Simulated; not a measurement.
# CsTa3O10Ca2, PBE: a self-consistent calculation at fixed positions

Program: an electronic-structure code (development build), plane waves with its own PAW datasets. The cell is strained, with displaced atoms. It was generated, and needn't be a real material.

## Input

Lengths are in Å, energies in eV and positions fractional. Keys for the starting density, mixing and convergence are left out.

```yaml
crystal:
  lattice:
    - [4.00236355, 0.01961879, 0.00590934]
    - [0.01961879, 3.94155934, -0.0007762]
    - [0.02331668, -0.00306266, 15.63888402]
  atoms:
    - { symbol: Cs, position: [0.48132449, 0.51214281, 0.49842157] }
    - { symbol: Ta, position: [0.99690792, 0.97215908, 0.98995172] }
    - { symbol: Ta, position: [0.02616039, 0.00926287, 0.28117097] }
    - { symbol: Ta, position: [0.01204133, 0.97507698, 0.71379571] }
    - { symbol: O, position: [0.00053177, 0.49789044, 0.26128213] }
    - { symbol: O, position: [0.49994285, 0.98485968, 0.2592346] }
    - { symbol: O, position: [0.98316454, 0.51874348, 0.75147826] }
    - { symbol: O, position: [0.44576768, 0.00090199, 0.74831167] }
    - { symbol: O, position: [0.97688152, 0.00318201, 0.12809793] }
    - { symbol: O, position: [0.99818119, 0.01743096, 0.87638841] }
    - { symbol: O, position: [0.00881865, 0.99654205, 0.39592558] }
    - { symbol: O, position: [0.96228013, 0.97363862, 0.60542926] }
    - { symbol: Ca, position: [0.53026538, 0.53836486, 0.15299958] }
    - { symbol: Ca, position: [0.50532643, 0.50485551, 0.85353985] }
    - { symbol: O, position: [0.98511512, 0.50240986, 0.00523991] }
    - { symbol: O, position: [0.46357398, 0.0014213, 0.99876019] }
kpoints:
  mp_grid: { grid: [5, 5, 2], shift: [0.5, 0.0, 0.0] }
magnetization:
  spin_polarized: false
scf:
  occupations: { method: methfessel_paxton, width: 0.0156 }
  lower_state_search: "off"
hamiltonian:
  pseudopotentials: { kind: paw }
  xc: pbe
basis:
  ecutwfc: 420
```

## Result

- Free energy: -44795.2243 eV per cell, -2799.7015 eV per atom (its zero depends on the PAW datasets)
- Energy extrapolated to zero smearing: -44795.2243 eV per cell
- Valence electrons: 128
- k-points at the start of the run: 26
- Spin: not polarised

Electrons near each atom are the smooth valence density's integral over a sphere (radii in Å: Cs 1.40, Ta 1.40, O 0.95, Ca 1.40). The spheres may overlap, only waves up to 11 Å⁻¹ are summed, and the values aren't ionic charges.

| Atom | Electrons |
|---|---|
| Cs 1 | 6.69 |
| Ta 2 | 12.31 |
| Ta 3 | 11.98 |
| Ta 4 | 12.40 |
| O 5 | 5.79 |
| O 6 | 5.78 |
| O 7 | 5.77 |
| O 8 | 5.80 |
| O 9 | 5.63 |
| O 10 | 5.82 |
| O 11 | 5.72 |
| O 12 | 5.81 |
| Ca 13 | 8.34 |
| Ca 14 | 8.32 |
| O 15 | 5.80 |
| O 16 | 5.78 |

Long-wave Fourier components of the smooth valence density, as its integral over the cell times exp(-iG·r), in electrons:

| h k l | d, Å | Re | Im |
|---|---|---|---|
| 0 0 1 | 15.639 | 20.2 | 0.08 |
| 0 0 2 | 7.819 | -16.1 | 2.29 |
| 0 0 3 | 5.213 | 10.1 | 2.69 |
| 1 0 0 | 4.002 | 27.9 | -1.03 |
| 0 1 0 | 3.941 | 27.4 | 5.82 |
| 0 0 4 | 3.910 | 23.6 | 1.49 |
| 1 0 1 | 3.880 | 1.67 | 1.70 |
| 1 0 -1 | 3.874 | -0.18 | 0.51 |
| 0 1 -1 | 3.822 | 1.34 | 0.19 |
| 0 1 1 | 3.821 | -0.54 | 1.24 |
| 1 0 2 | 3.567 | -0.83 | 1.81 |
| 1 0 -2 | 3.558 | -7.32 | 1.33 |
| 0 1 -2 | 3.520 | -6.84 | -0.56 |
| 0 1 2 | 3.519 | -1.16 | -0.12 |

This state isn't known to be the ground state.
